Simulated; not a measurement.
# Pb2F2Cl2, BLYP: a self-consistent calculation at fixed positions

Program: an electronic-structure code (development build), plane waves with its own PAW datasets. The cell is a known structure type with other elements put in, at an estimated volume. It was generated, and needn't be a real material.

## Input

Lengths are in Å, energies in eV and positions fractional. Keys for the starting density, mixing and convergence are left out.

```yaml
crystal:
  lattice:
    - [4.058341, 0.0, 0.0]
    - [0.0, 4.058341, 0.0]
    - [0.0, 0.0, 7.369094]
  atoms:
    - { symbol: Pb, position: [0.0, 0.5, 0.195] }
    - { symbol: Pb, position: [0.5, 0.0, 0.805] }
    - { symbol: F, position: [0.0, 0.0, 0.0] }
    - { symbol: F, position: [0.5, 0.5, 0.0] }
    - { symbol: Cl, position: [0.0, 0.5, 0.65] }
    - { symbol: Cl, position: [0.5, 0.0, 0.35] }
kpoints:
  mp_grid: { grid: [5, 5, 3], shift: [0.0, 0.0, 0.0] }
magnetization:
  spin_polarized: false
scf:
  occupations: { method: fermi_dirac }
  lower_state_search: "off"
hamiltonian:
  pseudopotentials: { kind: paw }
  xc: blyp
basis:
  ecutwfc: 420
```

## Result

- Free energy: -27665.4145 eV per cell, -4610.9024 eV per atom (its zero depends on the PAW datasets)
- Energy extrapolated to zero smearing: -27665.4145 eV per cell
- Valence electrons: 56
- k-points at the start of the run: 12
- Spin: not polarised

Electrons near each atom are the smooth valence density's integral over a sphere (radii in Å: Pb 1.40, F 0.96, Cl 1.28). The spheres may overlap, only waves up to 11 Å⁻¹ are summed, and the values aren't ionic charges.

| Atom | Electrons |
|---|---|
| Pb 1 | 11.76 |
| Pb 2 | 11.76 |
| F 3 | 6.70 |
| F 4 | 6.70 |
| Cl 5 | 6.21 |
| Cl 6 | 6.21 |

Long-wave Fourier components of the smooth valence density, as its integral over the cell times exp(-iG·r), in electrons:

| h k l | d, Å | Re | Im |
|---|---|---|---|
| 0 0 1 | 7.369 | 14.3 | 0.00 |
| 0 0 2 | 3.684 | -4.50 | 0.00 |
| 0 1 1 | 3.555 | 0.00 | 9.18 |
| 0 1 -1 | 3.555 | 0.00 | -9.18 |
| 1 0 1 | 3.555 | 0.00 | -9.18 |
| 1 0 -1 | 3.555 | 0.00 | 9.18 |
| 1 1 0 | 2.870 | -10.1 | 0.00 |
| 1 -1 0 | 2.870 | -10.1 | 0.00 |
| 0 1 2 | 2.728 | 0.00 | 14.3 |
| 0 1 -2 | 2.728 | 0.00 | -14.3 |
| 1 0 2 | 2.728 | 0.00 | -14.3 |
| 1 0 -2 | 2.728 | 0.00 | 14.3 |
| 1 1 1 | 2.674 | 9.30 | 0.00 |
| 1 1 -1 | 2.674 | 9.30 | 0.00 |

This state isn't known to be the ground state.
